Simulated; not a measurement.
# Ti8C4S4, PBE: a self-consistent calculation at fixed positions

Program: an electronic-structure code (development build), plane waves with its own PAW datasets. The cell is a slab in vacuum. It was generated, and needn't be a real material.

## Input

Lengths are in Å, energies in eV and positions fractional. Keys for the starting density, mixing and convergence are left out.

```yaml
crystal:
  lattice:
    - [3.163772, 0.0, 0.0]
    - [-0.31487, 10.80132, 0.0]
    - [0.0, 0.0, 18.202136]
  atoms:
    - { symbol: Ti, position: [0.428427, 0.086114, 0.026132] }
    - { symbol: Ti, position: [0.91205, 0.116952, 0.16742] }
    - { symbol: Ti, position: [0.886551, 0.60253, 0.070861] }
    - { symbol: Ti, position: [0.490384, 0.60306, 0.230556] }
    - { symbol: Ti, position: [0.436795, 0.40762, 0.025605] }
    - { symbol: Ti, position: [0.879783, 0.41906, 0.173274] }
    - { symbol: Ti, position: [0.931274, 0.900154, 0.07443] }
    - { symbol: Ti, position: [0.415236, 0.910727, 0.225656] }
    - { symbol: C, position: [0.436387, 0.993856, 0.133335] }
    - { symbol: C, position: [0.970242, 0.000723, 0.281868] }
    - { symbol: C, position: [0.455406, 0.494513, 0.117897] }
    - { symbol: C, position: [0.94665, 0.500914, 0.274178] }
    - { symbol: S, position: [0.885689, 0.255276, 0.079095] }
    - { symbol: S, position: [0.45797, 0.26174, 0.236101] }
    - { symbol: S, position: [0.443594, 0.738805, 0.024686] }
    - { symbol: S, position: [0.952311, 0.760682, 0.175984] }
kpoints:
  mp_grid: { grid: [6, 2, 1], shift: [0.5, 0.0, 0.0] }
magnetization:
  spin_polarized: false
scf:
  occupations: { method: fermi_dirac }
  lower_state_search: "off"
hamiltonian:
  pseudopotentials: { kind: paw }
  xc: pbe
basis:
  ecutwfc: 420
```

## Result

- Free energy: -24612.4945 eV per cell, -1538.2809 eV per atom (its zero depends on the PAW datasets)
- Energy extrapolated to zero smearing: -24612.2824 eV per cell
- Valence electrons: 136
- k-points at the start of the run: 6
- Spin: not polarised

Electrons near each atom are the smooth valence density's integral over a sphere (radii in Å: Ti 1.40, C 1.06, S 1.32). The spheres may overlap, only waves up to 11 Å⁻¹ are summed, and the values aren't ionic charges.

| Atom | Electrons |
|---|---|
| Ti 1 | 10.92 |
| Ti 2 | 11.39 |
| Ti 3 | 11.53 |
| Ti 4 | 11.25 |
| Ti 5 | 11.20 |
| Ti 6 | 11.74 |
| Ti 7 | 11.28 |
| Ti 8 | 11.59 |
| C 9 | 4.05 |
| C 10 | 3.40 |
| C 11 | 4.16 |
| C 12 | 3.60 |
| S 13 | 5.71 |
| S 14 | 5.30 |
| S 15 | 5.56 |
| S 16 | 5.66 |

Long-wave Fourier components of the smooth valence density, as the integral over the cell of the density times exp(-iG·r), in electrons:

| h k l | d, Å | Re | Im |
|---|---|---|---|
| 0 0 1 | 18.202 | 77.1 | -86.5 |
| 0 1 0 | 10.801 | -1.21 | 1.15 |
| 0 1 1 | 9.289 | 2.01 | -0.97 |
| 0 1 -1 | 9.289 | -3.37 | -2.27 |
| 0 0 2 | 9.101 | -6.37 | -66.5 |
| 0 1 2 | 6.960 | -0.25 | -3.74 |
| 0 1 -2 | 6.960 | 0.35 | -3.95 |
| 0 0 3 | 6.067 | -9.38 | -10.3 |
| 0 2 0 | 5.401 | 23.5 | -0.39 |
| 0 1 3 | 5.290 | -2.82 | -0.45 |
| 0 1 -3 | 5.290 | 1.21 | 1.07 |
| 0 2 1 | 5.178 | 10.4 | -17.0 |
| 0 2 -1 | 5.178 | 10.3 | 16.4 |
| 0 2 2 | 4.644 | -4.23 | -9.76 |

This state isn't known to be the ground state.
